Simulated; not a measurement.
# Ir2Eu4Ga6, PBE: a self-consistent calculation at fixed positions

Program: an electronic-structure code (development build), plane waves with its own PAW datasets. The cell matches entry 8102952 of the Crystallography Open Database, at 1.035 times its volume per atom.

## Input

Lengths are in Å, energies in eV and positions fractional. Keys for the starting density, mixing and convergence are left out.

```yaml
crystal:
  lattice:
    - [5.743421, 0.0, 0.0]
    - [-2.871711, 4.973954, 0.0]
    - [0.0, 0.0, 8.790464]
  atoms:
    - { symbol: Ir, position: [0.0, 0.0, 0.0] }
    - { symbol: Ir, position: [0.0, 0.0, 0.5] }
    - { symbol: Eu, position: [0.66667, 0.33333, 0.55235] }
    - { symbol: Eu, position: [0.33334, 0.66667, 0.05235] }
    - { symbol: Eu, position: [0.66667, 0.33333, 0.94765] }
    - { symbol: Eu, position: [0.33333, 0.66666, 0.44765] }
    - { symbol: Ga, position: [0.3178, 0.1589, 0.25] }
    - { symbol: Ga, position: [0.1589, 0.3178, 0.75] }
    - { symbol: Ga, position: [0.8411, 0.1589, 0.25] }
    - { symbol: Ga, position: [0.6822, 0.8411, 0.75] }
    - { symbol: Ga, position: [0.8411, 0.6822, 0.25] }
    - { symbol: Ga, position: [0.1589, 0.8411, 0.75] }
kpoints:
  mp_grid: { grid: [4, 4, 2], shift: [0.0, 0.0, 0.5] }
magnetization:
  spin_polarized: false
scf:
  occupations: { method: fermi_dirac }
  lower_state_search: "off"
hamiltonian:
  pseudopotentials: { kind: paw }
  xc: pbe
basis:
  ecutwfc: 420
```

## Result

- Free energy: -81616.6372 eV per cell, -6801.3864 eV per atom (its zero depends on the PAW datasets)
- Energy extrapolated to zero smearing: -81615.0083 eV per cell
- Valence electrons: 180
- k-points at the start of the run: 4
- Spin: not polarised

Electrons near each atom are the smooth valence density's integral over a sphere (radii in Å: Ir 1.40, Eu 1.40, Ga 1.40). The spheres may overlap, only waves up to 11 Å⁻¹ are summed, and the values aren't ionic charges.

| Atom | Electrons |
|---|---|
| Ir 1 | 15.83 |
| Ir 2 | 15.83 |
| Eu 3 | 14.74 |
| Eu 4 | 14.74 |
| Eu 5 | 14.74 |
| Eu 6 | 14.74 |
| Ga 7 | 12.06 |
| Ga 8 | 12.06 |
| Ga 9 | 12.06 |
| Ga 10 | 12.06 |
| Ga 11 | 12.06 |
| Ga 12 | 12.06 |

Long-wave Fourier components of the smooth valence density, as its integral over the cell times exp(-iG·r), in electrons:

| h k l | d, Å | Re | Im |
|---|---|---|---|
| 0 1 0 | 4.974 | 16.1 | 0.00 |
| 1 0 0 | 4.974 | 16.1 | 0.00 |
| 1 -1 0 | 4.974 | 16.1 | 0.00 |
| 0 0 2 | 4.395 | 1.71 | 0.00 |
| 1 -1 1 | 4.329 | -2.59 | 0.00 |
| 1 -1 -1 | 4.329 | 2.59 | 0.00 |
| 0 1 1 | 4.329 | -2.59 | 0.00 |
| 0 1 -1 | 4.329 | 2.59 | 0.00 |
| 1 0 1 | 4.329 | 2.59 | 0.00 |
| 1 0 -1 | 4.329 | -2.59 | 0.00 |
| 1 -1 2 | 3.294 | -7.44 | 0.00 |
| 1 -1 -2 | 3.294 | -7.44 | 0.00 |
| 0 1 2 | 3.294 | -7.44 | 0.00 |
| 0 1 -2 | 3.294 | -7.44 | 0.00 |

This state isn't known to be the ground state.
